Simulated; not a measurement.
# S2P2, r2SCAN0: a self-consistent calculation at fixed positions

Program: an electronic-structure code (development build), plane waves with its own PAW datasets. The cell is a crystal's, with a point defect. It was generated, and needn't be a real material.

## Input

Lengths are in Å, energies in eV and positions fractional. Keys for the starting density, mixing and convergence are left out.

```yaml
crystal:
  lattice:
    - [2.291464, 3.724655, 0.045749]
    - [-2.037617, 3.578096, -0.047029]
    - [0.152518, -0.001216, 6.865269]
  atoms:
    - { symbol: S, position: [0.301606, 0.392384, 0.641258] }
    - { symbol: S, position: [0.655579, 0.67403, 0.380202] }
    - { symbol: P, position: [0.32565, 0.340349, 0.226292] }
    - { symbol: P, position: [0.711657, 0.647556, 0.754897] }
kpoints:
  mp_grid: { grid: [3, 3, 2], shift: [0, 0, 0] }
magnetization:
  spin_polarized: false
scf:
  occupations: { method: fermi_dirac }
hamiltonian:
  pseudopotentials: { kind: paw }
  xc: r2scan0
basis:
  ecutwfc: 500
```

## Result

The hybrid ran on the mesh above. Its free energy and density were then corrected to a 5×5×3 mesh, by adding the change that an r2SCAN run showed between the two meshes.

- Free energy: -3323.4398 eV per cell, -830.8599 eV per atom (its zero depends on the PAW datasets)
- Valence electrons: 22
- k-points at the start of the run: 10
- Spin: not polarised

Electrons near each atom are the smooth valence density's integral over a sphere (radii in Å: S 1.32, P 1.39). The spheres may overlap, only waves up to 11 Å⁻¹ are summed, and the values aren't ionic charges.

| Atom | Electrons |
|---|---|
| S 1 | 5.12 |
| S 2 | 5.01 |
| P 3 | 3.76 |
| P 4 | 3.96 |

Long-wave Fourier components of the smooth valence density, as its integral over the cell times exp(-iG·r), in electrons:

| h k l | d, Å | Re | Im |
|---|---|---|---|
| 0 0 1 | 6.860 | -6.20 | 0.57 |
| 1 0 0 | 3.832 | -4.80 | -0.25 |
| 1 1 0 | 3.645 | -5.40 | 0.44 |
| 0 1 0 | 3.608 | -6.66 | 0.78 |
| 0 0 2 | 3.430 | -4.55 | -0.42 |
| 1 0 1 | 3.400 | 1.88 | 0.65 |
| 1 0 -1 | 3.294 | 1.32 | -0.96 |
| 0 1 -1 | 3.244 | 2.09 | 0.08 |
| 1 1 -1 | 3.222 | 2.20 | 0.42 |
| 1 1 1 | 3.215 | 0.63 | 0.21 |
| 0 1 1 | 3.145 | 2.22 | -1.74 |
| 1 0 2 | 2.605 | -2.90 | -0.10 |
| 0 1 -2 | 2.534 | 4.25 | -0.38 |
| 1 0 -2 | 2.510 | 4.04 | 0.61 |

This state isn't known to be the ground state.
